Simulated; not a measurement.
# Mn2Cr4S8, a composed functional: a self-consistent calculation at fixed positions

Program: an electronic-structure code (development build), plane waves with its own PAW datasets. The cell is strained, with displaced atoms. It was generated, and needn't be a real material.

## Input

Lengths are in Å, energies in eV and positions fractional. Keys for the starting density, mixing and convergence are left out.

```yaml
crystal:
  lattice:
    - [0.1602, 5.066939, 4.914103]
    - [5.405022, -0.136955, 5.211258]
    - [5.226444, 5.185516, 0.041623]
  atoms:
    - { symbol: Mn, position: [0.983754, 0.987058, 0.020519] }
    - { symbol: Mn, position: [0.248842, 0.23699, 0.262763] }
    - { symbol: Cr, position: [0.622234, 0.631429, 0.621871] }
    - { symbol: Cr, position: [0.119262, 0.648711, 0.611263] }
    - { symbol: Cr, position: [0.608423, 0.63303, 0.12906] }
    - { symbol: Cr, position: [0.612862, 0.116506, 0.654467] }
    - { symbol: S, position: [0.404748, 0.383977, 0.389386] }
    - { symbol: S, position: [0.416415, 0.861664, 0.863778] }
    - { symbol: S, position: [0.370653, 0.382448, 0.865143] }
    - { symbol: S, position: [0.860007, 0.41468, 0.857257] }
    - { symbol: S, position: [0.842248, 0.39262, 0.369453] }
    - { symbol: S, position: [0.858443, 0.845315, 0.870889] }
    - { symbol: S, position: [0.385449, 0.851647, 0.387232] }
    - { symbol: S, position: [0.856018, 0.86863, 0.395499] }
kpoints:
  mp_grid: { grid: [3, 3, 3], shift: [0.0, 0.0, 0.0] }
magnetization:
  spin_polarized: false
scf:
  occupations: { method: tetrahedron }
  lower_state_search: "off"
hamiltonian:
  pseudopotentials: { kind: paw }
  xc: { exchange: { rpbe: 0.58, slater: 0.42 }, correlation: pbe }
basis:
  ecutwfc: 420
```

## Result

- Free energy: -28184.9301 eV per cell, -2013.2093 eV per atom (its zero depends on the PAW datasets)
- Valence electrons: 134
- k-points at the start of the run: 14
- Spin: not polarised

Electrons near each atom are the smooth valence density's integral over a sphere (radii in Å: Mn 1.40, Cr 1.40, S 1.32). The spheres may overlap, only waves up to 11 Å⁻¹ are summed, and the values aren't ionic charges.

| Atom | Electrons |
|---|---|
| Mn 1 | 14.22 |
| Mn 2 | 14.26 |
| Cr 3 | 13.23 |
| Cr 4 | 13.24 |
| Cr 5 | 13.42 |
| Cr 6 | 13.22 |
| S 7 | 5.29 |
| S 8 | 5.36 |
| S 9 | 5.24 |
| S 10 | 5.22 |
| S 11 | 5.27 |
| S 12 | 5.37 |
| S 13 | 5.35 |
| S 14 | 5.37 |

Long-wave Fourier components of the smooth valence density, as the integral over the cell of the density times exp(-iG·r), in electrons:

| h k l | d, Å | Re | Im |
|---|---|---|---|
| 0 1 0 | 6.191 | -3.63 | 11.0 |
| 1 1 1 | 5.972 | -7.90 | -6.13 |
| 0 0 1 | 5.910 | -6.38 | 4.49 |
| 1 0 0 | 5.726 | -8.67 | 7.37 |
| 0 1 1 | 5.227 | 0.17 | -0.90 |
| 1 0 1 | 5.190 | -2.28 | 0.39 |
| 1 1 0 | 5.029 | -1.53 | 0.83 |
| 1 2 1 | 3.749 | 23.6 | 1.40 |
| 0 1 -1 | 3.705 | 22.9 | -0.57 |
| 1 -1 0 | 3.685 | 23.5 | -1.16 |
| 1 1 2 | 3.681 | 23.0 | -3.09 |
| 2 1 1 | 3.525 | 23.3 | 4.37 |
| 1 0 -1 | 3.510 | 22.1 | 5.15 |
| 0 2 1 | 3.215 | 24.4 | 22.0 |

This state isn't known to be the ground state. Spin polarisation was switched off, and a magnetic state may lie much lower.
